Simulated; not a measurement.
# CsCd4As3, r2SCAN: a self-consistent calculation at fixed positions

Program: an electronic-structure code (development build), plane waves with its own PAW datasets. The cell is a known structure type with other elements put in, at an estimated volume. It was generated, and needn't be a real material.

## Input

Lengths are in Å, energies in eV and positions fractional. Keys for the starting density, mixing and convergence are left out.

```yaml
crystal:
  lattice:
    - [4.472833, 0.0, 0.0]
    - [-2.236416, 3.87359, 0.0]
    - [-2.236416, 1.291197, 12.308816]
  atoms:
    - { symbol: Cs, position: [0.5, 0.5, 0.5] }
    - { symbol: Cd, position: [0.08647, 0.91353, 0.25941] }
    - { symbol: Cd, position: [0.91353, 0.08647, 0.74059] }
    - { symbol: Cd, position: [0.30242, 0.69758, 0.90726] }
    - { symbol: Cd, position: [0.69758, 0.30242, 0.09274] }
    - { symbol: As, position: [0.231, 0.769, 0.693] }
    - { symbol: As, position: [0.769, 0.231, 0.307] }
    - { symbol: As, position: [0.0, 0.0, 0.0] }
kpoints:
  mp_grid: { grid: [5, 5, 2], shift: [0.0, 0.0, 0.0] }
magnetization:
  spin_polarized: false
scf:
  occupations: { method: fermi_dirac, width: 0.0308 }
  lower_state_search: "off"
hamiltonian:
  pseudopotentials: { kind: paw }
  xc: r2scan
basis:
  ecutwfc: 500
```

## Result

- Free energy: -53354.9983 eV per cell, -6669.3748 eV per atom (its zero depends on the PAW datasets)
- Energy extrapolated to zero smearing: -53354.9971 eV per cell
- Valence electrons: 134
- k-points at the start of the run: 18
- Spin: not polarised

Electrons near each atom are the smooth valence density's integral over a sphere (radii in Å: Cs 1.40, Cd 1.40, As 1.40). The spheres may overlap, only waves up to 11 Å⁻¹ are summed, and the values aren't ionic charges.

| Atom | Electrons |
|---|---|
| Cs 1 | 6.71 |
| Cd 2 | 18.77 |
| Cd 3 | 18.77 |
| Cd 4 | 18.70 |
| Cd 5 | 18.70 |
| As 6 | 14.18 |
| As 7 | 14.18 |
| As 8 | 14.10 |

Long-wave Fourier components of the smooth valence density, as its integral over the cell times exp(-iG·r), in electrons:

| h k l | d, Å | Re | Im |
|---|---|---|---|
| 0 0 1 | 12.309 | 26.2 | 0.00 |
| 0 0 2 | 6.154 | -21.8 | 0.00 |
| 0 0 3 | 4.103 | 28.4 | 0.00 |
| 1 0 0 | 3.853 | 26.4 | 0.00 |
| 1 -1 -1 | 3.853 | 26.4 | 0.00 |
| 0 1 0 | 3.853 | 26.4 | 0.00 |
| 1 0 -1 | 3.791 | -16.5 | 0.00 |
| 1 -1 0 | 3.791 | -16.5 | 0.00 |
| 0 1 1 | 3.791 | -16.5 | 0.00 |
| 1 0 1 | 3.572 | 25.8 | 0.00 |
| 1 -1 -2 | 3.572 | 25.8 | 0.00 |
| 0 1 -1 | 3.572 | 25.8 | 0.00 |
| 1 0 -2 | 3.430 | -36.1 | 0.00 |
| 1 -1 1 | 3.430 | -36.1 | 0.00 |

This state isn't known to be the ground state.
